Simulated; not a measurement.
# Cd2P2S6, r2SCAN: a self-consistent calculation at fixed positions

Program: an electronic-structure code (development build), plane waves with its own PAW datasets. The cell matches entry 2101404 of the Crystallography Open Database, at 0.987 times its volume per atom. It carries a charge of +1 e.

## Input

Lengths are in Å, energies in eV and positions fractional. Keys for the starting density, mixing and convergence are left out.

```yaml
crystal:
  lattice:
    - [3.098048, 5.365975, 0.0]
    - [-3.098048, 5.365975, 0.0]
    - [-3.098048, 1.788655, 6.467544]
  atoms:
    - { symbol: Cd, position: [0.3291, 0.3418, 0.9873] }
    - { symbol: Cd, position: [0.67128, 0.65744, 0.01394] }
    - { symbol: P, position: [0.0567, 0.8866, 0.17] }
    - { symbol: P, position: [0.9424, 0.1152, 0.8271] }
    - { symbol: S, position: [0.7651, 0.1362, 0.2603] }
    - { symbol: S, position: [0.0987, 0.5048, 0.2603] }
    - { symbol: S, position: [0.3965, 0.8384, 0.2603] }
    - { symbol: S, position: [0.2303, 0.8648, 0.7413] }
    - { symbol: S, position: [0.9049, 0.489, 0.7413] }
    - { symbol: S, position: [0.6061, 0.1636, 0.7413] }
kpoints:
  mp_grid: { grid: [4, 4, 3], shift: [0.0, 0.0, 0.5] }
magnetization:
  spin_polarized: false
scf:
  occupations: { method: fermi_dirac }
  lower_state_search: "off"
hamiltonian:
  pseudopotentials: { kind: paw }
  xc: r2scan
total_charge: 1
basis:
  ecutwfc: 500
```

## Result

- Free energy: -23500.8844 eV per cell, -2350.0884 eV per atom (its zero depends on the PAW datasets)
- Energy extrapolated to zero smearing: -23500.8009 eV per cell
- Valence electrons: 85
- k-points at the start of the run: 26
- Spin: not polarised

Electrons near each atom are the smooth valence density's integral over a sphere (radii in Å: Cd 1.40, P 1.39, S 1.32). The spheres may overlap, only waves up to 11 Å⁻¹ are summed, and the values aren't ionic charges.

| Atom | Electrons |
|---|---|
| Cd 1 | 18.60 |
| Cd 2 | 18.59 |
| P 3 | 5.42 |
| P 4 | 5.56 |
| S 5 | 5.36 |
| S 6 | 5.36 |
| S 7 | 5.36 |
| S 8 | 5.39 |
| S 9 | 5.39 |
| S 10 | 5.39 |

Long-wave Fourier components of the smooth valence density, as the integral over the cell of the density times exp(-iG·r), in electrons:

| h k l | d, Å | Re | Im |
|---|---|---|---|
| 0 0 1 | 6.468 | 37.7 | -0.09 |
| 0 1 1 | 5.172 | -8.69 | 0.04 |
| 1 0 0 | 5.172 | -8.69 | 0.03 |
| 1 1 0 | 5.172 | -8.69 | -0.03 |
| 0 1 0 | 4.696 | -11.9 | -0.29 |
| 1 0 -1 | 4.696 | -11.9 | -0.29 |
| 1 1 1 | 4.696 | -11.9 | 0.29 |
| 1 1 -1 | 3.598 | -12.6 | -0.26 |
| 0 1 2 | 3.598 | -12.6 | 0.26 |
| 1 0 1 | 3.598 | -12.6 | 0.26 |
| 0 0 2 | 3.234 | 8.65 | -0.08 |
| 0 1 -1 | 3.144 | -18.7 | -0.10 |
| 1 0 -2 | 3.144 | -18.7 | -0.10 |
| 1 1 2 | 3.144 | -18.7 | 0.10 |

This state isn't known to be the ground state.
